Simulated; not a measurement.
# Lu2Au, a composed functional with spin-orbit coupling: a self-consistent calculation at fixed positions

Program: an electronic-structure code (development build), plane waves with its own PAW datasets. The cell is a known structure type with other elements put in, then strained and with its atoms displaced. It was generated, and needn't be a real material.

## Input

Lengths are in Å, energies in eV and positions fractional. Keys for the starting density, mixing and convergence are left out.

```yaml
crystal:
  lattice:
    - [0.033046, 3.339336, -0.109002]
    - [3.298309, 0.033046, 0.046126]
    - [1.582834, 1.881963, -6.082794]
  atoms:
    - { symbol: Lu, position: [0.336326, 0.324712, 0.314885] }
    - { symbol: Lu, position: [0.664622, 0.659512, 0.67938] }
    - { symbol: Au, position: [0.032086, 0.021951, 0.992542] }
kpoints:
  mp_grid: { grid: [3, 3, 2], shift: [0, 0, 0] }
magnetization:
  noncollinear: true
  spin_orbit: true
scf:
  occupations: { method: fermi_dirac, width: 0.0773 }
hamiltonian:
  pseudopotentials: { kind: paw_fr }
  xc:
    exchange: pbe
    correlation: pbe
    exx: { coeff: 0.389, omega: 0.191 }
basis:
  ecutwfc: 420
```

## Result

The hybrid ran on the mesh above. Its free energy and density were then corrected to a 6×6×3 mesh, by adding the change that a PBE run showed between the two meshes.

- Free energy: -42604.2874 eV per cell, -14201.4291 eV per atom (its zero depends on the PAW datasets)
- Valence electrons: 69
- k-points at the start of the run: 10
- Spin: spinor wavefunctions, with every site's spin moment under 0.01 μB

Electrons near each atom are the smooth valence density's integral over a sphere (radii in Å: Lu 1.40, Au 1.40). The spheres may overlap, only waves up to 11 Å⁻¹ are summed, and the values aren't ionic charges.

| Atom | Electrons |
|---|---|
| Lu 1 | 22.94 |
| Lu 2 | 22.96 |
| Au 3 | 18.00 |

Long-wave Fourier components of the smooth valence density, as its integral over the cell times exp(-iG·r), in electrons:

| h k l | d, Å | Re | Im |
|---|---|---|---|
| 0 0 1 | 6.040 | -1.78 | 0.46 |
| 1 0 1 | 3.269 | -7.97 | -2.27 |
| 0 1 0 | 3.204 | -5.27 | -2.60 |
| 1 0 0 | 3.161 | -6.07 | -2.42 |
| 0 1 1 | 3.158 | -8.38 | -2.52 |
| 0 0 2 | 3.020 | -11.0 | 0.28 |
| 1 0 2 | 2.654 | 41.5 | -0.10 |
| 0 1 -1 | 2.587 | 40.9 | -0.88 |
| 0 1 2 | 2.516 | 39.6 | 2.12 |
| 1 0 -1 | 2.489 | 39.5 | -3.01 |
| 1 1 1 | 2.369 | 37.7 | -0.73 |
| 1 -1 0 | 2.320 | 37.5 | -2.07 |
| 1 1 2 | 2.225 | -1.16 | -2.78 |
| 1 -1 1 | 2.215 | -3.72 | 0.28 |

This state isn't known to be the ground state.
